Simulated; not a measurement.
# S2Ce2F2, a composed functional: a self-consistent calculation at fixed positions

Program: an electronic-structure code (development build), plane waves with its own PAW datasets. The cell is a slab in vacuum. It was generated, and needn't be a real material.

## Input

Lengths are in Å, energies in eV and positions fractional. Keys for the starting density, mixing and convergence are left out.

```yaml
crystal:
  lattice:
    - [6.657667, 0.0, 0.0]
    - [-0.060461, 3.975408, 0.0]
    - [0.0, 0.0, 12.298365]
  atoms:
    - { symbol: S, position: [0.639254, 0.279872, 0.082065] }
    - { symbol: S, position: [0.308481, 0.781037, 0.221869] }
    - { symbol: Ce, position: [0.201015, 0.255835, 0.067792], spin: 1.0 }
    - { symbol: Ce, position: [0.718556, 0.722622, 0.244495], spin: 1.0 }
    - { symbol: F, position: [0.000954, 0.773842, 0.091768] }
    - { symbol: F, position: [0.914482, 0.248418, 0.238701] }
kpoints:
  mp_grid: { grid: [3, 5, 1], shift: [0.5, 0.5, 0.0] }
magnetization:
  spin_polarized: true
scf:
  occupations: { method: fermi_dirac, width: 0.0124 }
hamiltonian:
  pseudopotentials: { kind: paw }
  xc: { exchange: r2scan, correlation: pbesol }
basis:
  ecutwfc: 500
```

## Result

- Free energy: -16649.5141 eV per cell, -2774.9190 eV per atom (its zero depends on the PAW datasets)
- Energy extrapolated to zero smearing: -16649.5141 eV per cell
- Valence electrons: 50
- k-points at the start of the run: 8
- Spin: collinear
- Total spin moment of the cell: about 2.0 μB

Electrons near each atom are the smooth valence density's integral over a sphere (radii in Å: S 1.32, Ce 1.40, F 0.96). The spheres may overlap, only waves up to 11 Å⁻¹ are summed, and the values aren't ionic charges. The spin moments are the program's own, from other spheres that don't overlap.

| Atom | Electrons | Spin moment, μB |
|---|---|---|
| S 1 | 5.36 | -0.04 |
| S 2 | 5.40 | -0.04 |
| Ce 3 | 9.24 | 0.95 |
| Ce 4 | 9.29 | 0.94 |
| F 5 | 6.77 | -0.01 |
| F 6 | 6.76 | -0.01 |

Long-wave Fourier components of the smooth valence density, as the integral over the cell of the density times exp(-iG·r), in electrons:

| h k l | d, Å | Re | Im |
|---|---|---|---|
| 0 0 1 | 12.298 | 23.0 | -35.2 |
| 1 0 0 | 6.657 | 8.12 | 2.83 |
| 0 0 2 | 6.149 | -9.31 | -21.0 |
| 1 0 1 | 5.854 | 10.6 | -9.53 |
| 1 0 -1 | 5.854 | -0.52 | 1.13 |
| 1 0 2 | 4.517 | -2.80 | -14.7 |
| 1 0 -2 | 4.517 | 3.02 | -4.33 |
| 0 0 3 | 4.099 | -2.94 | -0.35 |
| 0 1 0 | 3.975 | -0.36 | -0.16 |
| 0 1 1 | 3.783 | 2.60 | -3.15 |
| 0 1 -1 | 3.783 | -2.59 | -3.63 |
| 1 0 3 | 3.491 | -9.44 | -3.73 |
| 1 0 -3 | 3.491 | 8.07 | 1.44 |
| 1 -1 0 | 3.436 | 3.41 | -0.68 |

This state isn't known to be the ground state. An open f shell has many self-consistent states, and a run often ends in a higher one.
